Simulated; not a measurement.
# RuSnHg, a composed functional: a self-consistent calculation at fixed positions

Program: an electronic-structure code (development build), plane waves with its own PAW datasets. The cell is a known structure type with other elements put in, then strained and with its atoms displaced. It was generated, and needn't be a real material.

## Input

Lengths are in Å, energies in eV and positions fractional. Keys for the starting density, mixing and convergence are left out.

```yaml
crystal:
  lattice:
    - [-0.05029, 3.31505, 3.254354]
    - [3.223079, -0.03722, 3.241284]
    - [3.201373, 3.280273, -0.015514]
  atoms:
    - { symbol: Ru, position: [0.511367, 0.495958, 0.487398] }
    - { symbol: Sn, position: [0.26882, 0.241668, 0.251946] }
    - { symbol: Hg, position: [0.007292, 0.008268, 0.000657] }
kpoints:
  mp_grid: { grid: [3, 3, 3], shift: [0, 0, 0] }
magnetization:
  spin_polarized: false
scf:
  occupations: { method: fermi_dirac, width: 0.077 }
hamiltonian:
  pseudopotentials: { kind: paw }
  xc:
    exchange: hjs_pbesol
    correlation: pbesol
    exx: { coeff: 0.282, omega: 0.165 }
basis:
  ecutwfc: 420
```

## Result

The hybrid ran on the mesh above. Its free energy and density were then corrected to a 5×5×5 mesh, by adding the change that a PBEsol run showed between the two meshes.

- Free energy: -25526.6002 eV per cell, -8508.8667 eV per atom (its zero depends on the PAW datasets)
- Valence electrons: 50
- k-points at the start of the run: 14
- Spin: not polarised

Electrons near each atom are the smooth valence density's integral over a sphere (radii in Å: Ru 1.40, Sn 1.40, Hg 1.40). The spheres may overlap, only waves up to 11 Å⁻¹ are summed, and the values aren't ionic charges.

| Atom | Electrons |
|---|---|
| Ru 1 | 14.91 |
| Sn 2 | 12.32 |
| Hg 3 | 18.60 |

Long-wave Fourier components of the smooth valence density, as its integral over the cell times exp(-iG·r), in electrons:

| h k l | d, Å | Re | Im |
|---|---|---|---|
| 1 0 0 | 3.813 | 1.96 | -9.44 |
| 0 1 0 | 3.792 | 3.59 | -10.7 |
| 0 0 1 | 3.759 | 3.01 | -10.5 |
| 1 1 1 | 3.735 | 3.75 | 7.62 |
| 1 0 1 | 3.316 | 15.2 | 0.58 |
| 1 1 0 | 3.256 | 14.9 | -1.19 |
| 0 1 1 | 3.237 | 14.8 | 0.00 |
| 1 -1 0 | 2.342 | 23.3 | -1.72 |
| 0 1 -1 | 2.324 | 23.1 | -0.44 |
| 2 1 1 | 2.322 | 22.8 | -2.91 |
| 1 0 -1 | 2.305 | 22.8 | -2.14 |
| 1 1 2 | 2.291 | 22.6 | -0.75 |
| 1 2 1 | 2.285 | 22.6 | -1.18 |
| 2 0 1 | 2.005 | 3.27 | 4.63 |

This state isn't known to be the ground state.
